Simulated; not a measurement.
# AgO4In2, r2SCAN: a self-consistent calculation at fixed positions

Program: an electronic-structure code (development build), plane waves with its own PAW datasets. The cell is a known structure type with other elements put in, then strained and with its atoms displaced. It was generated, and needn't be a real material.

## Input

Lengths are in Å, energies in eV and positions fractional. Keys for the starting density, mixing and convergence are left out.

```yaml
crystal:
  lattice:
    - [0.032023, 4.138503, 0.001052]
    - [4.186624, 0.032023, -0.041865]
    - [2.173226, 2.083657, -6.364515]
  atoms:
    - { symbol: Ag, position: [0.997436, 0.035966, 0.001688] }
    - { symbol: O, position: [0.517999, 0.005397, 0.000939] }
    - { symbol: O, position: [0.967023, 0.514134, 0.030433] }
    - { symbol: In, position: [0.314671, 0.25491, 0.32715] }
    - { symbol: In, position: [0.638305, 0.61056, 0.698615] }
    - { symbol: O, position: [0.781179, 0.237532, 0.490057] }
    - { symbol: O, position: [0.208138, 0.750875, 0.508341] }
kpoints:
  mp_grid: { grid: [5, 5, 3], shift: [0.5, 0.5, 0.5] }
magnetization:
  spin_polarized: false
scf:
  occupations: { method: gaussian, width: 0.0277 }
  lower_state_search: "off"
hamiltonian:
  pseudopotentials: { kind: paw }
  xc: r2scan
basis:
  ecutwfc: 500
```

## Result

- Free energy: -21096.2634 eV per cell, -3013.7519 eV per atom (its zero depends on the PAW datasets)
- Energy extrapolated to zero smearing: -21096.2621 eV per cell
- Valence electrons: 69
- k-points at the start of the run: 38
- Spin: not polarised

Electrons near each atom are the smooth valence density's integral over a sphere (radii in Å: Ag 1.40, O 0.95, In 1.40). The spheres may overlap, only waves up to 11 Å⁻¹ are summed, and the values aren't ionic charges.

| Atom | Electrons |
|---|---|
| Ag 1 | 18.25 |
| O 2 | 5.55 |
| O 3 | 5.52 |
| In 4 | 11.21 |
| In 5 | 10.99 |
| O 6 | 5.55 |
| O 7 | 5.59 |

Long-wave Fourier components of the smooth valence density, as its integral over the cell times exp(-iG·r), in electrons:

| h k l | d, Å | Re | Im |
|---|---|---|---|
| 0 0 1 | 6.343 | 8.23 | -0.66 |
| 0 1 1 | 3.999 | 2.28 | -6.25 |
| 0 1 0 | 3.951 | 7.51 | -6.25 |
| 1 0 0 | 3.935 | 7.55 | 0.56 |
| 1 0 1 | 3.933 | 2.57 | 0.00 |
| 0 0 2 | 3.172 | 20.6 | -0.21 |
| 0 1 2 | 3.005 | 27.8 | 2.48 |
| 1 1 1 | 2.966 | 7.28 | 4.50 |
| 1 0 -1 | 2.959 | 23.8 | 5.74 |
| 1 0 2 | 2.957 | 27.8 | -0.47 |
| 0 1 -1 | 2.945 | 25.1 | 3.80 |
| 1 -1 0 | 2.920 | 8.76 | -1.93 |
| 1 1 2 | 2.701 | 8.49 | -1.60 |
| 1 1 0 | 2.672 | 5.18 | -5.61 |

This state isn't known to be the ground state.
